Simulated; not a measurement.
# V2F4, HSE06: a self-consistent calculation at fixed positions

Program: an electronic-structure code (development build), plane waves with its own PAW datasets. The cell is a known structure type with other elements put in, at an estimated volume. It was generated, and needn't be a real material.

## Input

Lengths are in Å, energies in eV and positions fractional. Keys for the starting density, mixing and convergence are left out.

```yaml
crystal:
  lattice:
    - [4.85916, 0.0, 0.0]
    - [0.0, 4.85916, 0.0]
    - [0.0, 0.0, 3.300229]
  atoms:
    - { symbol: V, position: [0.0, 0.0, 0.0], spin: 2.0 }
    - { symbol: V, position: [0.5, 0.5, 0.5], spin: -2.0 }
    - { symbol: F, position: [0.305, 0.305, 0.0] }
    - { symbol: F, position: [0.195, 0.805, 0.5] }
    - { symbol: F, position: [0.695, 0.695, 0.0] }
    - { symbol: F, position: [0.805, 0.195, 0.5] }
kpoints:
  mp_grid: { grid: [4, 4, 5], shift: [0, 0, 0] }
magnetization:
  spin_polarized: true
scf:
  occupations: { method: fermi_dirac }
hamiltonian:
  pseudopotentials: { kind: paw }
  xc: hse06
basis:
  ecutwfc: 420
```

## Result

- Free energy: -9062.1445 eV per cell, -1510.3574 eV per atom (its zero depends on the PAW datasets)
- Energy extrapolated to zero smearing: -9062.1445 eV per cell
- Valence electrons: 54
- k-points at the start of the run: 21
- Spin: collinear
- Total spin moment of the cell: about 0.0 μB

Electrons near each atom are the smooth valence density's integral over a sphere (radii in Å: V 1.40, F 0.96). The spheres may overlap, only waves up to 11 Å⁻¹ are summed, and the values aren't ionic charges. The spin moments are the program's own, from other spheres that don't overlap.

| Atom | Electrons | Spin moment, μB |
|---|---|---|
| V 1 | 12.07 | 2.30 |
| V 2 | 12.07 | -2.30 |
| F 3 | 6.78 | -0.01 |
| F 4 | 6.78 | 0.01 |
| F 5 | 6.78 | -0.01 |
| F 6 | 6.78 | 0.01 |

Long-wave Fourier components of the smooth valence density, as its integral over the cell times exp(-iG·r), in electrons:

| h k l | d, Å | Re | Im |
|---|---|---|---|
| 1 1 0 | 3.436 | 20.8 | 0.00 |
| 1 -1 0 | 3.436 | 20.8 | 0.00 |
| 0 1 1 | 2.730 | 8.62 | 0.00 |
| 0 1 -1 | 2.730 | 8.62 | 0.00 |
| 1 0 1 | 2.730 | 8.62 | 0.00 |
| 1 0 -1 | 2.730 | 8.62 | 0.00 |
| 0 2 0 | 2.430 | -0.48 | 0.00 |
| 2 0 0 | 2.430 | -0.48 | 0.00 |
| 1 1 1 | 2.380 | -16.8 | 0.00 |
| 1 1 -1 | 2.380 | -16.8 | 0.00 |
| 1 -1 1 | 2.380 | 16.8 | 0.00 |
| 1 -1 -1 | 2.380 | 16.8 | 0.00 |
| 1 2 0 | 2.173 | 10.5 | 0.00 |
| 1 -2 0 | 2.173 | -10.5 | 0.00 |

This state isn't known to be the ground state. A hybrid can settle in a wrong state on a partly filled d or f shell, so these values are doubtful.
